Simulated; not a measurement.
# ScO2Cu, r2SCAN: a self-consistent calculation at fixed positions

Program: an electronic-structure code (development build), plane waves with its own PAW datasets. The cell is strained, with displaced atoms. It was generated, and needn't be a real material.

## Input

Lengths are in Å, energies in eV and positions fractional. Keys for the starting density, mixing and convergence are left out.

```yaml
crystal:
  lattice:
    - [1.621421, 2.812695, -0.004422]
    - [-1.628048, 2.816521, 0.002666]
    - [-1.638397, 0.938316, 5.766369]
  atoms:
    - { symbol: Sc, position: [0.530511, 0.9525, 0.517692] }
    - { symbol: O, position: [0.100975, 0.785805, 0.320449] }
    - { symbol: O, position: [0.904275, 0.210837, 0.688419] }
    - { symbol: Cu, position: [0.018708, 0.988799, 0.005219] }
kpoints:
  mp_grid: { grid: [6, 7, 3], shift: [0.0, 0.0, 0.0] }
magnetization:
  spin_polarized: false
scf:
  occupations: { method: gaussian, width: 0.0638 }
  lower_state_search: "off"
hamiltonian:
  pseudopotentials: { kind: paw }
  xc: r2scan
basis:
  ecutwfc: 500
```

## Result

- Free energy: -9914.0444 eV per cell, -2478.5111 eV per atom (its zero depends on the PAW datasets)
- Energy extrapolated to zero smearing: -9914.0444 eV per cell
- Valence electrons: 42
- k-points at the start of the run: 64
- Spin: not polarised

Electrons near each atom are the smooth valence density's integral over a sphere (radii in Å: Sc 1.40, O 0.95, Cu 1.40). The spheres may overlap, only waves up to 11 Å⁻¹ are summed, and the values aren't ionic charges.

| Atom | Electrons |
|---|---|
| Sc 1 | 9.83 |
| O 2 | 5.76 |
| O 3 | 5.81 |
| Cu 4 | 19.05 |

Long-wave Fourier components of the smooth valence density, as its integral over the cell times exp(-iG·r), in electrons:

| h k l | d, Å | Re | Im |
|---|---|---|---|
| 0 0 1 | 5.763 | 3.94 | 0.52 |
| 0 0 2 | 2.881 | 14.3 | -1.94 |
| 0 1 1 | 2.782 | 15.1 | -0.69 |
| 1 1 0 | 2.778 | 14.7 | -1.34 |
| 1 0 0 | 2.773 | 15.2 | -0.62 |
| 1 0 -1 | 2.677 | 21.0 | -1.61 |
| 1 1 1 | 2.676 | 21.8 | -1.20 |
| 0 1 0 | 2.676 | 21.0 | 2.63 |
| 0 1 2 | 2.364 | 11.3 | 0.76 |
| 1 1 -1 | 2.359 | 10.9 | 0.74 |
| 1 0 1 | 2.352 | 11.0 | -3.12 |
| 1 0 -2 | 2.186 | 0.92 | -1.06 |
| 1 1 2 | 2.182 | 0.77 | -0.41 |
| 0 1 -1 | 2.180 | 1.21 | -0.82 |

This state isn't known to be the ground state.
